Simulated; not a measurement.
# SrAu4Sb2, r2SCAN: a self-consistent calculation at fixed positions

Program: an electronic-structure code (development build), plane waves with its own PAW datasets. The cell is a known structure type with other elements put in, then strained and with its atoms displaced. It was generated, and needn't be a real material.

## Input

Lengths are in Å, energies in eV and positions fractional. Keys for the starting density, mixing and convergence are left out.

```yaml
crystal:
  lattice:
    - [4.844161, -0.051449, -0.044055]
    - [-2.466637, 4.200328, 0.038854]
    - [-0.047833, -2.74887, 8.348755]
  atoms:
    - { symbol: Sr, position: [0.953, 0.988672, 0.019504] }
    - { symbol: Au, position: [0.165857, 0.273163, 0.409117] }
    - { symbol: Au, position: [0.91117, 0.802743, 0.568653] }
    - { symbol: Au, position: [0.412781, 0.804741, 0.315232] }
    - { symbol: Au, position: [0.534086, 0.104645, 0.683152] }
    - { symbol: Sb, position: [0.264717, 0.532337, 0.764173] }
    - { symbol: Sb, position: [0.765632, 0.522272, 0.25029] }
kpoints:
  mp_grid: { grid: [5, 5, 2], shift: [0.5, 0.5, 0.0] }
magnetization:
  spin_polarized: false
scf:
  occupations: { method: fermi_dirac }
  lower_state_search: "off"
hamiltonian:
  pseudopotentials: { kind: paw }
  xc: r2scan
basis:
  ecutwfc: 500
```

## Result

- Free energy: -69208.9577 eV per cell, -9886.9940 eV per atom (its zero depends on the PAW datasets)
- Energy extrapolated to zero smearing: -69208.9380 eV per cell
- Valence electrons: 116
- k-points at the start of the run: 26
- Spin: not polarised

Electrons near each atom are the smooth valence density's integral over a sphere (radii in Å: Sr 1.40, Au 1.40, Sb 1.40). The spheres may overlap, only waves up to 11 Å⁻¹ are summed, and the values aren't ionic charges.

| Atom | Electrons |
|---|---|
| Sr 1 | 8.00 |
| Au 2 | 17.89 |
| Au 3 | 17.89 |
| Au 4 | 17.94 |
| Au 5 | 17.87 |
| Sb 6 | 13.10 |
| Sb 7 | 13.23 |

Long-wave Fourier components of the smooth valence density, as its integral over the cell times exp(-iG·r), in electrons:

| h k l | d, Å | Re | Im |
|---|---|---|---|
| 0 0 1 | 8.359 | -35.5 | -3.36 |
| 1 -1 0 | 4.183 | 3.51 | 4.20 |
| 0 0 2 | 4.179 | -20.2 | 2.45 |
| 0 1 -1 | 4.112 | -10.5 | -10.1 |
| 1 0 0 | 4.087 | -1.00 | -7.50 |
| 1 -1 1 | 3.982 | -2.96 | -3.46 |
| 0 1 0 | 3.970 | 3.39 | 8.19 |
| 1 0 -1 | 3.954 | -3.15 | 9.18 |
| 1 -1 -1 | 3.538 | -5.07 | 6.74 |
| 0 1 -2 | 3.462 | 10.4 | 9.20 |
| 1 0 1 | 3.442 | 0.87 | 2.55 |
| 0 1 1 | 3.221 | 1.75 | 6.04 |
| 1 0 -2 | 3.216 | 5.87 | 6.09 |
| 1 -1 2 | 3.201 | 5.61 | -0.92 |

This state isn't known to be the ground state.
